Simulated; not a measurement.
# Pt, PBE: a self-consistent calculation at fixed positions

Program: an electronic-structure code (development build), plane waves with its own PAW datasets. The cell is a known structure type with other elements put in, then strained and with its atoms displaced. It was generated, and needn't be a real material.

## Input

Lengths are in Å, energies in eV and positions fractional. Keys for the starting density, mixing and convergence are left out.

```yaml
crystal:
  lattice:
    - [-0.005249, 2.025899, 2.006439]
    - [2.016662, 0.00192, 1.99927]
    - [2.006264, 2.008333, 0.012318]
  atoms:
    - { symbol: Pt, position: [0.926549, 0.933987, 0.049507] }
kpoints:
  mp_grid: { grid: [8, 8, 8], shift: [0.5, 0.0, 0.5] }
magnetization:
  spin_polarized: false
scf:
  occupations: { method: fermi_dirac }
  lower_state_search: "off"
hamiltonian:
  pseudopotentials: { kind: paw }
  xc: pbe
basis:
  ecutwfc: 420
```

## Result

- Free energy: -12523.0343 eV per cell, -12523.0343 eV per atom (its zero depends on the PAW datasets)
- Energy extrapolated to zero smearing: -12523.0049 eV per cell
- Valence electrons: 18
- k-points at the start of the run: 256
- Spin: not polarised

Electrons near each atom are the smooth valence density's integral over a sphere (radii in Å: Pt 1.40). The spheres may overlap, only waves up to 11 Å⁻¹ are summed, and the values aren't ionic charges.

| Atom | Electrons |
|---|---|
| Pt 1 | 16.92 |

Long-wave Fourier components of the smooth valence density, as its integral over the cell times exp(-iG·r), in electrons:

| h k l | d, Å | Re | Im |
|---|---|---|---|
| 1 0 0 | 2.331 | 7.23 | 3.60 |
| 1 1 1 | 2.323 | 6.79 | 4.30 |
| 0 1 0 | 2.320 | 7.34 | 3.23 |
| 0 0 1 | 2.304 | 7.57 | -2.43 |
| 1 0 1 | 2.016 | 6.41 | 0.97 |
| 0 1 1 | 2.014 | 6.41 | 0.67 |
| 1 1 0 | 1.997 | 4.06 | 4.88 |
| 1 -1 0 | 1.430 | 2.91 | 0.14 |
| 2 1 1 | 1.426 | 1.49 | 2.46 |
| 1 2 1 | 1.420 | 1.58 | 2.36 |
| 1 1 2 | 1.419 | 2.75 | 0.71 |
| 1 0 -1 | 1.416 | 2.02 | 1.97 |
| 0 1 -1 | 1.412 | 2.09 | 1.85 |
| 2 0 1 | 1.220 | 1.32 | 0.92 |

This state isn't known to be the ground state.
